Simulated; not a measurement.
# Mn12Sm, r2SCAN: a self-consistent calculation at fixed positions

Program: an electronic-structure code (development build), plane waves with its own PAW datasets. The cell is a known structure type with other elements put in, at an estimated volume. It was generated, and needn't be a real material.

## Input

Lengths are in Å, energies in eV and positions fractional. Keys for the starting density, mixing and convergence are left out.

```yaml
crystal:
  lattice:
    - [0.0, 0.0, 4.784127]
    - [4.306709, -4.306709, 2.392064]
    - [4.306709, 4.306709, -2.392064]
  atoms:
    - { symbol: Mn, position: [0.0, 0.36, 0.36] }
    - { symbol: Mn, position: [0.36, 0.64, 0.36] }
    - { symbol: Mn, position: [0.0, 0.64, 0.64] }
    - { symbol: Mn, position: [0.64, 0.36, 0.64] }
    - { symbol: Mn, position: [0.5, 0.0, 0.5] }
    - { symbol: Mn, position: [0.5, 0.5, 0.0] }
    - { symbol: Mn, position: [0.0, 0.0, 0.5] }
    - { symbol: Mn, position: [0.0, 0.5, 0.0] }
    - { symbol: Mn, position: [0.5, 0.78, 0.78] }
    - { symbol: Mn, position: [0.28, 0.22, 0.78] }
    - { symbol: Mn, position: [0.5, 0.22, 0.22] }
    - { symbol: Mn, position: [0.72, 0.78, 0.22] }
    - { symbol: Sm, position: [0.0, 0.0, 0.0] }
kpoints:
  mp_grid: { grid: [4, 3, 3], shift: [0.5, 0.5, 0.5] }
magnetization:
  spin_polarized: false
scf:
  occupations: { method: methfessel_paxton, width: 0.2569 }
hamiltonian:
  pseudopotentials: { kind: paw }
  xc: r2scan
basis:
  ecutwfc: 500
```

## Result

- Free energy: -55091.8952 eV per cell, -4237.8381 eV per atom (its zero depends on the PAW datasets)
- Energy extrapolated to zero smearing: -55091.9038 eV per cell
- Valence electrons: 196
- k-points at the start of the run: 12
- Spin: not polarised

Electrons near each atom are the smooth valence density's integral over a sphere (radii in Å: Mn 1.40, Sm 1.40). The spheres may overlap, only waves up to 11 Å⁻¹ are summed, and the values aren't ionic charges.

| Atom | Electrons |
|---|---|
| Mn 1 | 14.60 |
| Mn 2 | 14.60 |
| Mn 3 | 14.60 |
| Mn 4 | 14.60 |
| Mn 5 | 14.96 |
| Mn 6 | 14.96 |
| Mn 7 | 14.96 |
| Mn 8 | 14.96 |
| Mn 9 | 14.76 |
| Mn 10 | 14.76 |
| Mn 11 | 14.76 |
| Mn 12 | 14.76 |
| Sm 13 | 13.76 |

Long-wave Fourier components of the smooth valence density, as its integral over the cell times exp(-iG·r), in electrons:

| h k l | d, Å | Re | Im |
|---|---|---|---|
| 0 0 1 | 6.091 | -11.0 | 0.00 |
| 0 1 0 | 6.091 | -11.0 | 0.00 |
| 0 1 -1 | 4.307 | -16.2 | 0.00 |
| 0 1 1 | 4.307 | -16.2 | 0.00 |
| 1 0 0 | 4.182 | -8.98 | 0.00 |
| 1 0 -1 | 4.182 | -8.98 | 0.00 |
| 1 1 0 | 4.182 | -8.98 | 0.00 |
| 1 1 -1 | 4.182 | -8.98 | 0.00 |
| 0 0 2 | 3.045 | 3.86 | 0.00 |
| 0 2 0 | 3.045 | 3.86 | 0.00 |
| 1 0 1 | 3.000 | 6.93 | 0.00 |
| 1 0 -2 | 3.000 | 6.94 | 0.00 |
| 1 1 1 | 3.000 | 6.93 | 0.00 |
| 1 1 -2 | 3.000 | 6.93 | 0.00 |

This state isn't known to be the ground state.
